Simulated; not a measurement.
# AsF6Cs2, r2SCAN: a self-consistent calculation at fixed positions

Program: an electronic-structure code (development build), plane waves with its own PAW datasets. The cell is a known structure type with other elements put in, at an estimated volume, with no exact symmetry. It was generated, and needn't be a real material.

## Input

Lengths are in Å, energies in eV and positions fractional. Keys for the starting density, mixing and convergence are left out.

```yaml
crystal:
  lattice:
    - [6.34353299, 0.09390606, -0.0341082]
    - [-3.09044137, 5.46299523, -0.06716483]
    - [-0.02683301, -0.07650426, 4.99763831]
  atoms:
    - { symbol: As, position: [0.998226, 0.995593, 0.982508] }
    - { symbol: F, position: [0.296393, 0.19972, 0.203739] }
    - { symbol: F, position: [0.843426, 0.165257, 0.212532] }
    - { symbol: F, position: [0.880046, 0.724498, 0.216379] }
    - { symbol: F, position: [0.134585, 0.315303, 0.769053] }
    - { symbol: F, position: [0.115152, 0.846462, 0.772158] }
    - { symbol: F, position: [0.750809, 0.919199, 0.810561] }
    - { symbol: Cs, position: [0.34423, 0.717154, 0.316353] }
    - { symbol: Cs, position: [0.666562, 0.330036, 0.679076] }
kpoints:
  mp_grid: { grid: [3, 3, 4], shift: [0.5, 0.5, 0.0] }
magnetization:
  spin_polarized: false
scf:
  occupations: { method: fermi_dirac }
  lower_state_search: "off"
hamiltonian:
  pseudopotentials: { kind: paw }
  xc: r2scan
basis:
  ecutwfc: 500
```

## Result

- Free energy: -21099.7110 eV per cell, -2344.4123 eV per atom (its zero depends on the PAW datasets)
- Energy extrapolated to zero smearing: -21099.6468 eV per cell
- Valence electrons: 75
- k-points at the start of the run: 19
- Spin: not polarised

Electrons near each atom are the smooth valence density's integral over a sphere (radii in Å: As 1.40, F 0.96, Cs 1.40). The spheres may overlap, only waves up to 11 Å⁻¹ are summed, and the values aren't ionic charges.

| Atom | Electrons |
|---|---|
| As 1 | 15.58 |
| F 2 | 6.69 |
| F 3 | 6.69 |
| F 4 | 6.71 |
| F 5 | 6.68 |
| F 6 | 6.77 |
| F 7 | 6.88 |
| Cs 8 | 6.69 |
| Cs 9 | 6.69 |

Long-wave Fourier components of the smooth valence density, as its integral over the cell times exp(-iG·r), in electrons:

| h k l | d, Å | Re | Im |
|---|---|---|---|
| 1 0 0 | 5.566 | 22.1 | 1.27 |
| 0 1 0 | 5.506 | 19.6 | -2.18 |
| 1 -1 0 | 5.427 | 16.6 | 0.88 |
| 0 0 1 | 4.996 | 16.2 | 1.09 |
| 1 0 -1 | 3.763 | 15.5 | -2.56 |
| 0 1 -1 | 3.757 | 14.9 | -2.36 |
| 1 -1 1 | 3.687 | 14.5 | 2.13 |
| 1 0 1 | 3.674 | 14.7 | 5.45 |
| 1 -1 -1 | 3.664 | 16.9 | 0.14 |
| 0 1 1 | 3.645 | 15.2 | 1.73 |
| 1 1 0 | 3.218 | 9.54 | 6.72 |
| 2 -1 0 | 3.171 | 8.46 | -2.91 |
| 1 -2 0 | 3.137 | 3.91 | 3.12 |
| 2 0 0 | 2.783 | -4.25 | 2.95 |

This state isn't known to be the ground state.
